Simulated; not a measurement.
# FeCl2, PBE: a self-consistent calculation at fixed positions

Program: an electronic-structure code (development build), plane waves with its own PAW datasets. The cell is a known structure type with other elements put in, then strained and with its atoms displaced. It was generated, and needn't be a real material.

## Input

Lengths are in Å, energies in eV and positions fractional. Keys for the starting density, mixing and convergence are left out.

```yaml
crystal:
  lattice:
    - [3.6674, -0.003823, -0.000436]
    - [-1.837011, 3.173694, 0.001845]
    - [-0.000706, 0.003044, 5.947418]
  atoms:
    - { symbol: Fe, position: [0.999266, 0.010142, 0.001523] }
    - { symbol: Cl, position: [0.343967, 0.674632, 0.249818] }
    - { symbol: Cl, position: [0.665496, 0.333236, 0.756007] }
kpoints:
  mp_grid: { grid: [6, 6, 3], shift: [0.0, 0.0, 0.0] }
magnetization:
  spin_polarized: false
scf:
  occupations: { method: fermi_dirac }
  lower_state_search: "off"
hamiltonian:
  pseudopotentials: { kind: paw }
  xc: pbe
basis:
  ecutwfc: 420
```

## Result

- Free energy: -6639.8113 eV per cell, -2213.2704 eV per atom (its zero depends on the PAW datasets)
- Energy extrapolated to zero smearing: -6639.7503 eV per cell
- Valence electrons: 30
- k-points at the start of the run: 56
- Spin: not polarised

Electrons near each atom are the smooth valence density's integral over a sphere (radii in Å: Fe 1.40, Cl 1.28). The spheres may overlap, only waves up to 11 Å⁻¹ are summed, and the values aren't ionic charges.

| Atom | Electrons |
|---|---|
| Fe 1 | 15.06 |
| Cl 2 | 6.12 |
| Cl 3 | 6.12 |

Long-wave Fourier components of the smooth valence density, as the integral over the cell of the density times exp(-iG·r), in electrons:

| h k l | d, Å | Re | Im |
|---|---|---|---|
| 0 0 1 | 5.947 | 14.6 | -0.14 |
| 1 -1 0 | 3.178 | 8.02 | 0.82 |
| 1 0 0 | 3.172 | 7.73 | 0.17 |
| 0 1 0 | 3.172 | 8.11 | -0.66 |
| 0 0 2 | 2.974 | 4.52 | 0.04 |
| 1 -1 -1 | 2.804 | 5.38 | 0.79 |
| 1 -1 1 | 2.802 | 16.2 | 0.52 |
| 0 1 1 | 2.800 | 16.3 | -1.03 |
| 1 0 1 | 2.799 | 5.57 | 0.21 |
| 1 0 -1 | 2.799 | 16.1 | 0.10 |
| 0 1 -1 | 2.797 | 5.36 | -0.56 |
| 1 -1 -2 | 2.172 | 10.7 | 0.85 |
| 1 -1 2 | 2.171 | 11.0 | 0.38 |
| 0 1 2 | 2.171 | 10.9 | -0.87 |

This state isn't known to be the ground state. Spin polarisation was switched off, and a magnetic state may lie much lower.
